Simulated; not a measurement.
# Ga8Se8, r2SCAN: a self-consistent calculation at fixed positions

Program: an electronic-structure code (development build), plane waves with its own PAW datasets. The cell is a slab in vacuum. It was generated, and needn't be a real material.

## Input

Lengths are in Å, energies in eV and positions fractional. Keys for the starting density, mixing and convergence are left out.

```yaml
crystal:
  lattice:
    - [3.751833, 0.0, 0.0]
    - [-1.983665, 3.182731, 0.0]
    - [0.0, 0.0, 45.798031]
  atoms:
    - { symbol: Ga, position: [0.419904, 0.815893, 0.193101] }
    - { symbol: Ga, position: [0.482426, 0.002261, 0.552838] }
    - { symbol: Ga, position: [0.66301, 0.312855, 0.015751] }
    - { symbol: Ga, position: [0.769423, 0.57956, 0.374232] }
    - { symbol: Ga, position: [0.355879, 0.687331, 0.085923] }
    - { symbol: Ga, position: [0.490586, 0.959088, 0.44465] }
    - { symbol: Ga, position: [0.747903, 0.475677, 0.267916] }
    - { symbol: Ga, position: [0.879621, 0.735329, 0.623204] }
    - { symbol: Se, position: [0.436266, 0.857034, 0.29295] }
    - { symbol: Se, position: [0.524317, 0.099341, 0.654239] }
    - { symbol: Se, position: [0.679568, 0.382834, 0.112886] }
    - { symbol: Se, position: [0.816715, 0.644885, 0.472496] }
    - { symbol: Se, position: [0.430881, 0.883065, 0.347063] }
    - { symbol: Se, position: [0.524578, 0.103411, 0.704722] }
    - { symbol: Se, position: [0.727121, 0.441779, 0.167191] }
    - { symbol: Se, position: [0.829915, 0.683254, 0.528355] }
kpoints:
  mp_grid: { grid: [6, 6, 1], shift: [0.5, 0.5, 0.0] }
magnetization:
  spin_polarized: false
scf:
  occupations: { method: fermi_dirac }
  lower_state_search: "off"
hamiltonian:
  pseudopotentials: { kind: paw }
  xc: r2scan
basis:
  ecutwfc: 500
```

## Result

- Free energy: -74145.8370 eV per cell, -4634.1148 eV per atom (its zero depends on the PAW datasets)
- Energy extrapolated to zero smearing: -74145.7443 eV per cell
- Valence electrons: 232
- k-points at the start of the run: 18
- Spin: not polarised

Electrons near each atom are the smooth valence density's integral over a sphere (radii in Å: Ga 1.40, Se 1.40). The spheres may overlap, only waves up to 11 Å⁻¹ are summed, and the values aren't ionic charges.

| Atom | Electrons |
|---|---|
| Ga 1 | 12.04 |
| Ga 2 | 12.06 |
| Ga 3 | 11.48 |
| Ga 4 | 11.97 |
| Ga 5 | 11.99 |
| Ga 6 | 11.94 |
| Ga 7 | 12.08 |
| Ga 8 | 11.87 |
| Se 9 | 15.27 |
| Se 10 | 15.15 |
| Se 11 | 15.20 |
| Se 12 | 15.15 |
| Se 13 | 15.20 |
| Se 14 | 14.80 |
| Se 15 | 15.23 |
| Se 16 | 15.21 |

Long-wave Fourier components of the smooth valence density, as its integral over the cell times exp(-iG·r), in electrons:

| h k l | d, Å | Re | Im |
|---|---|---|---|
| 0 0 1 | 45.798 | -54.0 | -57.5 |
| 0 0 2 | 22.899 | 2.64 | -49.0 |
| 0 0 3 | 15.266 | 11.6 | -11.1 |
| 0 0 4 | 11.450 | -10.3 | 0.47 |
| 0 0 5 | 9.160 | -32.9 | 0.12 |
| 0 0 6 | 7.633 | 35.7 | 3.48 |
| 0 0 7 | 6.543 | 3.77 | 1.98 |
| 0 0 8 | 5.725 | -2.64 | -8.21 |
| 0 0 9 | 5.089 | 8.19 | 4.95 |
| 0 0 10 | 4.580 | -5.21 | 17.1 |
| 0 0 11 | 4.163 | 91.8 | -9.24 |
| 0 0 12 | 3.817 | -38.7 | -46.2 |
| 0 0 13 | 3.523 | 6.69 | -25.6 |
| 1 -1 0 | 3.280 | -63.1 | -61.8 |

This state isn't known to be the ground state.
